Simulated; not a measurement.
# H4O4Pb4Br4, PBE: a self-consistent calculation at fixed positions

Program: an electronic-structure code (development build), plane waves with its own PAW datasets. The cell matches entry 1521754 of the Crystallography Open Database, at 0.971 times its volume per atom.

## Input

Lengths are in Å, energies in eV and positions fractional. Keys for the starting density, mixing and convergence are left out.

```yaml
crystal:
  lattice:
    - [7.318475, 0.0, 0.0]
    - [0.0, 4.04816, 0.0]
    - [0.0, 0.0, 9.923241]
  atoms:
    - { symbol: H, position: [0.2985, 0.25, 0.3863] }
    - { symbol: H, position: [0.2015, 0.75, 0.8863] }
    - { symbol: H, position: [0.7985, 0.25, 0.1137] }
    - { symbol: H, position: [0.7015, 0.75, 0.6137] }
    - { symbol: O, position: [0.379, 0.25, 0.4617] }
    - { symbol: O, position: [0.121, 0.75, 0.9617] }
    - { symbol: O, position: [0.879, 0.25, 0.0383] }
    - { symbol: O, position: [0.621, 0.75, 0.5383] }
    - { symbol: Pb, position: [0.1941, 0.25, 0.0832] }
    - { symbol: Pb, position: [0.3059, 0.75, 0.5832] }
    - { symbol: Pb, position: [0.6941, 0.25, 0.4168] }
    - { symbol: Pb, position: [0.8059, 0.75, 0.9168] }
    - { symbol: Br, position: [0.0536, 0.75, 0.32] }
    - { symbol: Br, position: [0.4464, 0.25, 0.82] }
    - { symbol: Br, position: [0.5536, 0.75, 0.18] }
    - { symbol: Br, position: [0.9464, 0.25, 0.68] }
kpoints:
  mp_grid: { grid: [3, 5, 2], shift: [0.0, 0.0, 0.0] }
magnetization:
  spin_polarized: false
scf:
  occupations: { method: fermi_dirac }
  lower_state_search: "off"
hamiltonian:
  pseudopotentials: { kind: paw }
  xc: pbe
basis:
  ecutwfc: 420
```

## Result

- Free energy: -61098.3061 eV per cell, -3818.6441 eV per atom (its zero depends on the PAW datasets)
- Energy extrapolated to zero smearing: -61098.3061 eV per cell
- Valence electrons: 112
- k-points at the start of the run: 12
- Spin: not polarised

Electrons near each atom are the smooth valence density's integral over a sphere (radii in Å: H 0.66, O 0.95, Pb 1.40, Br 1.40). The spheres may overlap, only waves up to 11 Å⁻¹ are summed, and the values aren't ionic charges.

| Atom | Electrons |
|---|---|
| H 1 | 1.09 |
| H 2 | 1.09 |
| H 3 | 1.09 |
| H 4 | 1.09 |
| O 5 | 5.85 |
| O 6 | 5.85 |
| O 7 | 5.85 |
| O 8 | 5.85 |
| Pb 9 | 11.85 |
| Pb 10 | 11.85 |
| Pb 11 | 11.85 |
| Pb 12 | 11.85 |
| Br 13 | 6.07 |
| Br 14 | 6.07 |
| Br 15 | 6.07 |
| Br 16 | 6.07 |

Long-wave Fourier components of the smooth valence density, as its integral over the cell times exp(-iG·r), in electrons:

| h k l | d, Å | Re | Im |
|---|---|---|---|
| 1 0 1 | 5.890 | 21.1 | 0.00 |
| 1 0 -1 | 5.890 | 21.1 | 0.00 |
| 0 0 2 | 4.962 | 28.0 | 0.00 |
| 1 0 2 | 4.107 | -17.6 | 0.00 |
| 1 0 -2 | 4.107 | 17.6 | 0.00 |
| 0 1 1 | 3.748 | -9.88 | 0.00 |
| 0 1 -1 | 3.748 | 9.88 | 0.00 |
| 2 0 0 | 3.659 | -15.9 | 0.00 |
| 2 0 1 | 3.433 | -13.4 | 0.00 |
| 2 0 -1 | 3.433 | 13.4 | 0.00 |
| 1 1 1 | 3.336 | -14.2 | 0.00 |
| 1 1 -1 | 3.336 | -14.2 | 0.00 |
| 1 -1 1 | 3.336 | 14.2 | 0.00 |
| 1 -1 -1 | 3.336 | 14.2 | 0.00 |

This state isn't known to be the ground state.
